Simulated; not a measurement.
# Os4B8, PBE: a self-consistent calculation at fixed positions

Program: an electronic-structure code (development build), plane waves with its own PAW datasets. The cell is strained, with displaced atoms. It was generated, and needn't be a real material.

## Input

Lengths are in Å, energies in eV and positions fractional. Keys for the starting density, mixing and convergence are left out.

```yaml
crystal:
  lattice:
    - [4.755529, 0.052542, 0.142139]
    - [0.064432, 5.82956, 0.041231]
    - [0.124296, 0.029402, 4.049511]
  atoms:
    - { symbol: Os, position: [0.257795, 0.11325, 0.133492] }
    - { symbol: Os, position: [0.251503, 0.658677, 0.115273] }
    - { symbol: Os, position: [0.753818, 0.356674, 0.824065] }
    - { symbol: Os, position: [0.796806, 0.884783, 0.829214] }
    - { symbol: B, position: [0.088357, 0.155292, 0.650952] }
    - { symbol: B, position: [0.061338, 0.592821, 0.655368] }
    - { symbol: B, position: [0.464746, 0.141571, 0.628517] }
    - { symbol: B, position: [0.434245, 0.613382, 0.659315] }
    - { symbol: B, position: [0.531331, 0.353945, 0.400185] }
    - { symbol: B, position: [0.587541, 0.87346, 0.37755] }
    - { symbol: B, position: [0.96593, 0.377691, 0.405898] }
    - { symbol: B, position: [0.937745, 0.89676, 0.34396] }
kpoints:
  mp_grid: { grid: [4, 3, 5], shift: [0.0, 0.5, 0.0] }
magnetization:
  spin_polarized: false
scf:
  occupations: { method: fermi_dirac }
  lower_state_search: "off"
hamiltonian:
  pseudopotentials: { kind: paw }
  xc: pbe
basis:
  ecutwfc: 420
```

## Result

- Free energy: -46783.4792 eV per cell, -3898.6233 eV per atom (its zero depends on the PAW datasets)
- Energy extrapolated to zero smearing: -46783.4086 eV per cell
- Valence electrons: 88
- k-points at the start of the run: 31
- Spin: not polarised

Electrons near each atom are the smooth valence density's integral over a sphere (radii in Å: Os 1.40, B 1.15). The spheres may overlap, only waves up to 11 Å⁻¹ are summed, and the values aren't ionic charges.

| Atom | Electrons |
|---|---|
| Os 1 | 15.37 |
| Os 2 | 15.28 |
| Os 3 | 15.66 |
| Os 4 | 15.39 |
| B 5 | 3.61 |
| B 6 | 3.50 |
| B 7 | 3.69 |
| B 8 | 3.34 |
| B 9 | 3.41 |
| B 10 | 3.27 |
| B 11 | 3.55 |
| B 12 | 3.55 |

Long-wave Fourier components of the smooth valence density, as the integral over the cell of the density times exp(-iG·r), in electrons:

| h k l | d, Å | Re | Im |
|---|---|---|---|
| 0 1 0 | 5.828 | 4.14 | -0.46 |
| 1 0 0 | 4.748 | 3.16 | -1.00 |
| 0 0 1 | 4.044 | 16.6 | 5.30 |
| 1 1 0 | 3.720 | 4.44 | 1.98 |
| 1 -1 0 | 3.643 | -1.37 | -2.43 |
| 0 1 1 | 3.343 | 4.73 | 0.49 |
| 0 1 -1 | 3.302 | -0.35 | 5.10 |
| 1 0 1 | 3.175 | -25.5 | -2.27 |
| 1 0 -1 | 2.991 | 26.7 | -7.43 |
| 0 2 0 | 2.914 | -3.32 | 0.69 |
| 1 1 1 | 2.817 | 0.46 | 2.44 |
| 1 -1 1 | 2.759 | -2.52 | -0.89 |
| 1 1 -1 | 2.665 | 6.00 | -1.99 |
| 1 -1 -1 | 2.657 | -0.03 | -1.67 |

This state isn't known to be the ground state.
